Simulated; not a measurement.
# Pd4Th4, a composed functional: a self-consistent calculation at fixed positions

Program: an electronic-structure code (development build), plane waves with its own PAW datasets. The cell matches entry 2310257 of the Crystallography Open Database, at 1.018 times its volume per atom.

## Input

Lengths are in Å, energies in eV and positions fractional. Keys for the starting density, mixing and convergence are left out.

```yaml
crystal:
  lattice:
    - [7.29272, 0.0, 0.0]
    - [0.0, 4.598569, 0.0]
    - [0.0, 0.0, 5.891319]
  atoms:
    - { symbol: Pd, position: [0.03, 0.25, 0.63] }
    - { symbol: Pd, position: [0.47, 0.75, 0.13] }
    - { symbol: Pd, position: [0.53, 0.25, 0.87] }
    - { symbol: Pd, position: [0.97, 0.75, 0.37] }
    - { symbol: Th, position: [0.18, 0.25, 0.124] }
    - { symbol: Th, position: [0.32, 0.75, 0.624] }
    - { symbol: Th, position: [0.68, 0.25, 0.376] }
    - { symbol: Th, position: [0.82, 0.75, 0.876] }
kpoints:
  mp_grid: { grid: [2, 3, 2], shift: [0, 0, 0] }
magnetization:
  spin_polarized: false
scf:
  occupations: { method: fermi_dirac }
hamiltonian:
  pseudopotentials: { kind: paw }
  xc: { preset: r2scan0, exx: 0.126 }
basis:
  ecutwfc: 500
```

## Result

The hybrid ran on the mesh above. Its free energy and density were then corrected to a 3×4×3 mesh, by adding the change that an r2SCAN run showed between the two meshes.

- Free energy: -80918.1212 eV per cell, -10114.7652 eV per atom (its zero depends on the PAW datasets)
- Valence electrons: 120
- k-points at the start of the run: 8
- Spin: not polarised

Electrons near each atom are the smooth valence density's integral over a sphere (radii in Å: Pd 1.40, Th 1.40). The spheres may overlap, only waves up to 11 Å⁻¹ are summed, and the values aren't ionic charges.

| Atom | Electrons |
|---|---|
| Pd 1 | 17.50 |
| Pd 2 | 17.50 |
| Pd 3 | 17.50 |
| Pd 4 | 17.50 |
| Th 5 | 8.45 |
| Th 6 | 8.45 |
| Th 7 | 8.45 |
| Th 8 | 8.45 |

Long-wave Fourier components of the smooth valence density, as the integral over the cell of the density times exp(-iG·r), in electrons:

| h k l | d, Å | Re | Im |
|---|---|---|---|
| 1 0 1 | 4.583 | -31.4 | 0.00 |
| 1 0 -1 | 4.583 | -31.4 | 0.00 |
| 2 0 0 | 3.646 | 36.3 | 0.00 |
| 0 1 1 | 3.625 | 24.2 | 0.00 |
| 0 1 -1 | 3.625 | -24.2 | 0.00 |
| 1 1 1 | 3.246 | -4.77 | 0.00 |
| 1 1 -1 | 3.246 | -4.77 | 0.00 |
| 1 -1 1 | 3.246 | 4.77 | 0.00 |
| 1 -1 -1 | 3.246 | 4.77 | 0.00 |
| 2 0 1 | 3.100 | 4.26 | 0.00 |
| 2 0 -1 | 3.100 | -4.26 | 0.00 |
| 0 0 2 | 2.946 | -2.86 | 0.00 |
| 2 1 0 | 2.857 | -26.7 | 0.00 |
| 2 -1 0 | 2.857 | 26.7 | 0.00 |

This state isn't known to be the ground state.
